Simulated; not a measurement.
# YPt2Ge2, a composed functional: a self-consistent calculation at fixed positions

Program: an electronic-structure code (development build), plane waves with its own PAW datasets. The cell is a known structure type with other elements put in, at an estimated volume. It was generated, and needn't be a real material.

## Input

Lengths are in Å, energies in eV and positions fractional. Keys for the starting density, mixing and convergence are left out.

```yaml
crystal:
  lattice:
    - [0.0, 4.341749, 0.0]
    - [4.341749, 0.0, 0.0]
    - [2.170875, 2.170875, -5.054413]
  atoms:
    - { symbol: "Y", position: [0.0, 0.0, 0.0] }
    - { symbol: Pt, position: [0.75, 0.25, 0.5] }
    - { symbol: Pt, position: [0.25, 0.75, 0.5] }
    - { symbol: Ge, position: [0.371, 0.371, 0.258] }
    - { symbol: Ge, position: [0.629, 0.629, 0.742] }
kpoints:
  mp_grid: { grid: [5, 5, 4], shift: [0.5, 0.5, 0.5] }
magnetization:
  spin_polarized: false
scf:
  occupations: { method: fermi_dirac, width: 0.0272 }
  lower_state_search: "off"
hamiltonian:
  pseudopotentials: { kind: paw }
  xc: { exchange: { b88: 0.53, slater: 0.47 }, correlation: lyp }
basis:
  ecutwfc: 420
```

## Result

- Free energy: -36995.3346 eV per cell, -7399.0669 eV per atom (its zero depends on the PAW datasets)
- Energy extrapolated to zero smearing: -36995.3319 eV per cell
- Valence electrons: 75
- k-points at the start of the run: 30
- Spin: not polarised

Electrons near each atom are the smooth valence density's integral over a sphere (radii in Å: Y 1.40, Pt 1.40, Ge 1.40). The spheres may overlap, only waves up to 11 Å⁻¹ are summed, and the values aren't ionic charges.

| Atom | Electrons |
|---|---|
| Y 1 | 8.76 |
| Pt 2 | 17.17 |
| Pt 3 | 17.17 |
| Ge 4 | 13.31 |
| Ge 5 | 13.31 |

Long-wave Fourier components of the smooth valence density, as the integral over the cell of the density times exp(-iG·r), in electrons:

| h k l | d, Å | Re | Im |
|---|---|---|---|
| 0 0 1 | 5.054 | -23.0 | 0.00 |
| 0 1 0 | 3.989 | -8.47 | 0.00 |
| 0 1 1 | 3.989 | -8.47 | 0.00 |
| 1 0 0 | 3.989 | -8.47 | 0.00 |
| 1 0 1 | 3.989 | -8.47 | 0.00 |
| 1 1 1 | 3.070 | 2.64 | 0.00 |
| 1 -1 0 | 3.070 | 2.63 | 0.00 |
| 0 1 2 | 2.662 | 18.1 | 0.00 |
| 0 1 -1 | 2.662 | 18.1 | 0.00 |
| 1 0 2 | 2.662 | 18.1 | 0.00 |
| 1 0 -1 | 2.662 | 18.1 | 0.00 |
| 1 1 0 | 2.624 | 22.4 | 0.00 |
| 1 1 2 | 2.624 | 22.4 | 0.00 |
| 1 -1 1 | 2.624 | 22.4 | 0.00 |

This state isn't known to be the ground state.
